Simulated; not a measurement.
# Sb2Rb6, PBE: a self-consistent calculation at fixed positions

Program: an electronic-structure code (development build), plane waves with its own PAW datasets. The cell is a known structure type with other elements put in, at an estimated volume. It was generated, and needn't be a real material.

## Input

Lengths are in Å, energies in eV and positions fractional. Keys for the starting density, mixing and convergence are left out.

```yaml
crystal:
  lattice:
    - [3.804166, 6.589008, 0.0]
    - [-3.804166, 6.589008, 0.0]
    - [0.0, -4.392672, 7.086194]
  atoms:
    - { symbol: Sb, position: [0.182, 0.182, 0.546] }
    - { symbol: Sb, position: [0.818, 0.818, 0.454] }
    - { symbol: Rb, position: [0.422, 0.0785, 0.2415] }
    - { symbol: Rb, position: [0.741, 0.422, 0.2415] }
    - { symbol: Rb, position: [0.0785, 0.741, 0.2415] }
    - { symbol: Rb, position: [0.578, 0.9215, 0.7585] }
    - { symbol: Rb, position: [0.259, 0.578, 0.7585] }
    - { symbol: Rb, position: [0.9215, 0.259, 0.7585] }
kpoints:
  mp_grid: { grid: [3, 3, 3], shift: [0.0, 0.0, 0.5] }
magnetization:
  spin_polarized: false
scf:
  occupations: { method: fermi_dirac }
  lower_state_search: "off"
hamiltonian:
  pseudopotentials: { kind: paw }
  xc: pbe
basis:
  ecutwfc: 420
```

## Result

- Free energy: -32570.4466 eV per cell, -4071.3058 eV per atom (its zero depends on the PAW datasets)
- Energy extrapolated to zero smearing: -32570.3980 eV per cell
- Valence electrons: 84
- k-points at the start of the run: 6
- Spin: not polarised

Electrons near each atom are the smooth valence density's integral over a sphere (radii in Å: Sb 1.40, Rb 1.40). The spheres may overlap, only waves up to 11 Å⁻¹ are summed, and the values aren't ionic charges.

| Atom | Electrons |
|---|---|
| Sb 1 | 13.30 |
| Sb 2 | 13.30 |
| Rb 3 | 7.54 |
| Rb 4 | 7.54 |
| Rb 5 | 7.54 |
| Rb 6 | 7.54 |
| Rb 7 | 7.54 |
| Rb 8 | 7.54 |

Long-wave Fourier components of the smooth valence density, as its integral over the cell times exp(-iG·r), in electrons:

| h k l | d, Å | Re | Im |
|---|---|---|---|
| 0 0 1 | 7.086 | -24.1 | 0.00 |
| 1 1 -1 | 6.294 | 10.3 | 0.00 |
| 0 1 0 | 6.294 | 10.3 | 0.00 |
| 1 0 0 | 6.294 | 10.3 | 0.00 |
| 1 1 0 | 5.600 | -17.9 | 0.00 |
| 0 1 -1 | 5.600 | -17.9 | 0.00 |
| 1 0 -1 | 5.600 | -17.9 | 0.00 |
| 0 1 1 | 4.137 | -2.55 | 0.00 |
| 1 0 1 | 4.137 | -2.55 | 0.00 |
| 1 1 -2 | 4.137 | -2.55 | 0.00 |
| 1 2 -1 | 3.804 | 5.32 | 0.00 |
| 2 1 -1 | 3.804 | 5.32 | 0.00 |
| 1 -1 0 | 3.804 | 5.32 | 0.00 |
| 1 1 1 | 3.572 | 17.7 | 0.00 |

This state isn't known to be the ground state.
